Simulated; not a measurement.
# TaF, r2SCAN: a self-consistent calculation at fixed positions

Program: an electronic-structure code (development build), plane waves with its own PAW datasets. The cell is a known structure type with other elements put in, at an estimated volume. It was generated, and needn't be a real material.

## Input

Lengths are in Å, energies in eV and positions fractional. Keys for the starting density, mixing and convergence are left out.

```yaml
crystal:
  lattice:
    - [0.0, 2.437232, 2.437232]
    - [2.437232, 0.0, 2.437232]
    - [2.437232, 2.437232, 0.0]
  atoms:
    - { symbol: Ta, position: [0.0, 0.0, 0.0] }
    - { symbol: F, position: [0.25, 0.25, 0.25] }
kpoints:
  mp_grid: { grid: [6, 6, 6], shift: [0.0, 0.0, 0.0] }
magnetization:
  spin_polarized: false
scf:
  occupations: { method: gaussian, width: 0.0967 }
  lower_state_search: "off"
hamiltonian:
  pseudopotentials: { kind: paw }
  xc: r2scan
basis:
  ecutwfc: 500
```

## Result

- Free energy: -10751.8909 eV per cell, -5375.9454 eV per atom (its zero depends on the PAW datasets)
- Energy extrapolated to zero smearing: -10751.8881 eV per cell
- Valence electrons: 20
- k-points at the start of the run: 16
- Spin: not polarised

Electrons near each atom are the smooth valence density's integral over a sphere (radii in Å: Ta 1.40, F 0.96). The spheres may overlap, only waves up to 11 Å⁻¹ are summed, and the values aren't ionic charges.

| Atom | Electrons |
|---|---|
| Ta 1 | 11.10 |
| F 2 | 6.90 |

Long-wave Fourier components of the smooth valence density, as its integral over the cell times exp(-iG·r), in electrons:

| h k l | d, Å | Re | Im |
|---|---|---|---|
| 0 0 1 | 2.814 | 5.95 | -5.04 |
| 0 1 0 | 2.814 | 5.95 | -5.04 |
| 1 0 0 | 2.814 | 5.95 | -5.04 |
| 1 1 1 | 2.814 | 5.95 | 5.04 |
| 0 1 1 | 2.437 | 0.17 | 0.00 |
| 1 0 1 | 2.437 | 0.17 | 0.00 |
| 1 1 0 | 2.437 | 0.17 | 0.00 |
| 0 1 -1 | 1.723 | 5.88 | 0.00 |
| 1 0 -1 | 1.723 | 5.88 | 0.00 |
| 1 1 2 | 1.723 | 5.88 | 0.00 |
| 1 2 1 | 1.723 | 5.88 | 0.00 |
| 1 -1 0 | 1.723 | 5.88 | 0.00 |
| 2 1 1 | 1.723 | 5.88 | 0.00 |
| 0 1 2 | 1.470 | 1.46 | 2.59 |

This state isn't known to be the ground state.
